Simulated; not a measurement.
# Ag8Sb8, PBEsol: a self-consistent calculation at fixed positions

Program: an electronic-structure code (development build), plane waves with its own PAW datasets. The cell is a known structure type with other elements put in, then strained and with its atoms displaced. It was generated, and needn't be a real material.

## Input

Lengths are in Å, energies in eV and positions fractional. Keys for the starting density, mixing and convergence are left out.

```yaml
crystal:
  lattice:
    - [6.380351, 0.148108, -0.207464]
    - [0.188895, 8.053095, 0.0701]
    - [-0.273349, 0.072419, 8.137803]
  atoms:
    - { symbol: Ag, position: [0.458286, 0.113452, 0.856126] }
    - { symbol: Ag, position: [0.034363, 0.8821, 0.362946] }
    - { symbol: Ag, position: [0.957153, 0.392139, 0.133052] }
    - { symbol: Ag, position: [0.540917, 0.627418, 0.608971] }
    - { symbol: Ag, position: [0.54154, 0.880028, 0.127903] }
    - { symbol: Ag, position: [0.956042, 0.117464, 0.628717] }
    - { symbol: Ag, position: [0.02292, 0.609453, 0.889293] }
    - { symbol: Ag, position: [0.458084, 0.3724, 0.381144] }
    - { symbol: Sb, position: [0.121529, 0.070519, 0.100244] }
    - { symbol: Sb, position: [0.342277, 0.927152, 0.590608] }
    - { symbol: Sb, position: [0.633028, 0.427614, 0.901058] }
    - { symbol: Sb, position: [0.861177, 0.569432, 0.403568] }
    - { symbol: Sb, position: [0.86614, 0.920411, 0.892545] }
    - { symbol: Sb, position: [0.655359, 0.065745, 0.394409] }
    - { symbol: Sb, position: [0.36276, 0.570375, 0.096302] }
    - { symbol: Sb, position: [0.139453, 0.429606, 0.619441] }
kpoints:
  mp_grid: { grid: [3, 3, 3], shift: [0.0, 0.0, 0.5] }
magnetization:
  spin_polarized: false
scf:
  occupations: { method: fermi_dirac }
  lower_state_search: "off"
hamiltonian:
  pseudopotentials: { kind: paw }
  xc: pbesol
basis:
  ecutwfc: 420
```

## Result

- Free energy: -111438.0724 eV per cell, -6964.8795 eV per atom (its zero depends on the PAW datasets)
- Energy extrapolated to zero smearing: -111437.9197 eV per cell
- Valence electrons: 272
- k-points at the start of the run: 14
- Spin: not polarised

Electrons near each atom are the smooth valence density's integral over a sphere (radii in Å: Ag 1.40, Sb 1.40). The spheres may overlap, only waves up to 11 Å⁻¹ are summed, and the values aren't ionic charges.

| Atom | Electrons |
|---|---|
| Ag 1 | 18.00 |
| Ag 2 | 18.12 |
| Ag 3 | 18.11 |
| Ag 4 | 18.07 |
| Ag 5 | 18.02 |
| Ag 6 | 18.08 |
| Ag 7 | 18.16 |
| Ag 8 | 18.02 |
| Sb 9 | 13.13 |
| Sb 10 | 13.13 |
| Sb 11 | 13.13 |
| Sb 12 | 13.15 |
| Sb 13 | 13.16 |
| Sb 14 | 13.12 |
| Sb 15 | 13.15 |
| Sb 16 | 13.12 |

Long-wave Fourier components of the smooth valence density, as its integral over the cell times exp(-iG·r), in electrons:

| h k l | d, Å | Re | Im |
|---|---|---|---|
| 0 0 1 | 8.123 | -1.23 | -0.93 |
| 0 1 0 | 8.045 | 0.10 | 1.72 |
| 1 0 0 | 6.364 | 3.59 | 3.32 |
| 0 1 1 | 5.774 | 0.09 | 1.89 |
| 0 1 -1 | 5.660 | -6.14 | 0.88 |
| 1 0 -1 | 5.180 | 2.05 | 1.62 |
| 1 1 0 | 5.111 | -1.19 | -0.05 |
| 1 -1 0 | 4.880 | 1.83 | -0.39 |
| 1 0 1 | 4.855 | 5.78 | -0.90 |
| 1 1 -1 | 4.408 | -21.0 | 3.95 |
| 1 -1 -1 | 4.305 | -20.6 | -1.20 |
| 1 1 1 | 4.248 | -20.3 | -1.43 |
| 1 -1 1 | 4.071 | -18.8 | -0.30 |
| 0 0 2 | 4.062 | 23.2 | -0.08 |

This state isn't known to be the ground state.
